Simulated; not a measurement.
# Au3Ru, a composed functional: a self-consistent calculation at fixed positions

Program: an electronic-structure code (development build), plane waves with its own PAW datasets. The cell is a known structure type with other elements put in, then strained and with its atoms displaced. It was generated, and needn't be a real material.

## Input

Lengths are in Å, energies in eV and positions fractional. Keys for the starting density, mixing and convergence are left out.

```yaml
crystal:
  lattice:
    - [4.121006, 0.035946, 0.063796]
    - [0.035946, 4.025417, -0.043262]
    - [0.063796, -0.043262, 3.90312]
  atoms:
    - { symbol: Au, position: [0.017486, 0.488927, 0.498657] }
    - { symbol: Au, position: [0.496471, 0.015071, 0.507955] }
    - { symbol: Au, position: [0.501283, 0.492584, 0.001141] }
    - { symbol: Ru, position: [0.001323, 0.009536, 0.988851] }
kpoints:
  mp_grid: { grid: [5, 5, 5], shift: [0.5, 0.5, 0.0] }
magnetization:
  spin_polarized: false
scf:
  occupations: { method: methfessel_paxton, width: 0.0427 }
  lower_state_search: "off"
hamiltonian:
  pseudopotentials: { kind: paw }
  xc:
    exchange: { pbe: { weight: 1.0, kappa: 1.069, mu: 0.119 } }
    correlation: pbesol
basis:
  ecutwfc: 420
```

## Result

- Free energy: -44817.5642 eV per cell, -11204.3911 eV per atom (its zero depends on the PAW datasets)
- Energy extrapolated to zero smearing: -44817.5640 eV per cell
- Valence electrons: 73
- k-points at the start of the run: 63
- Spin: not polarised

Electrons near each atom are the smooth valence density's integral over a sphere (radii in Å: Au 1.40, Ru 1.40). The spheres may overlap, only waves up to 11 Å⁻¹ are summed, and the values aren't ionic charges.

| Atom | Electrons |
|---|---|
| Au 1 | 17.99 |
| Au 2 | 17.98 |
| Au 3 | 17.97 |
| Ru 4 | 14.99 |

Long-wave Fourier components of the smooth valence density, as its integral over the cell times exp(-iG·r), in electrons:

| h k l | d, Å | Re | Im |
|---|---|---|---|
| 1 0 0 | 4.119 | -2.52 | -1.89 |
| 0 1 0 | 4.024 | -2.45 | -3.73 |
| 0 0 1 | 3.901 | -2.40 | 1.31 |
| 1 1 0 | 2.905 | -2.00 | 1.07 |
| 1 0 1 | 2.879 | -1.95 | 1.57 |
| 1 -1 0 | 2.853 | -1.76 | 0.56 |
| 0 1 -1 | 2.833 | -2.03 | -0.61 |
| 1 0 -1 | 2.788 | -1.94 | 1.38 |
| 0 1 1 | 2.770 | -1.85 | 2.07 |
| 1 -1 1 | 2.345 | 33.8 | -0.59 |
| 1 1 1 | 2.337 | 33.8 | -1.08 |
| 1 1 -1 | 2.323 | 33.5 | -1.22 |
| 1 -1 -1 | 2.262 | 32.2 | -0.71 |
| 2 0 0 | 2.059 | 28.0 | -1.50 |

This state isn't known to be the ground state.
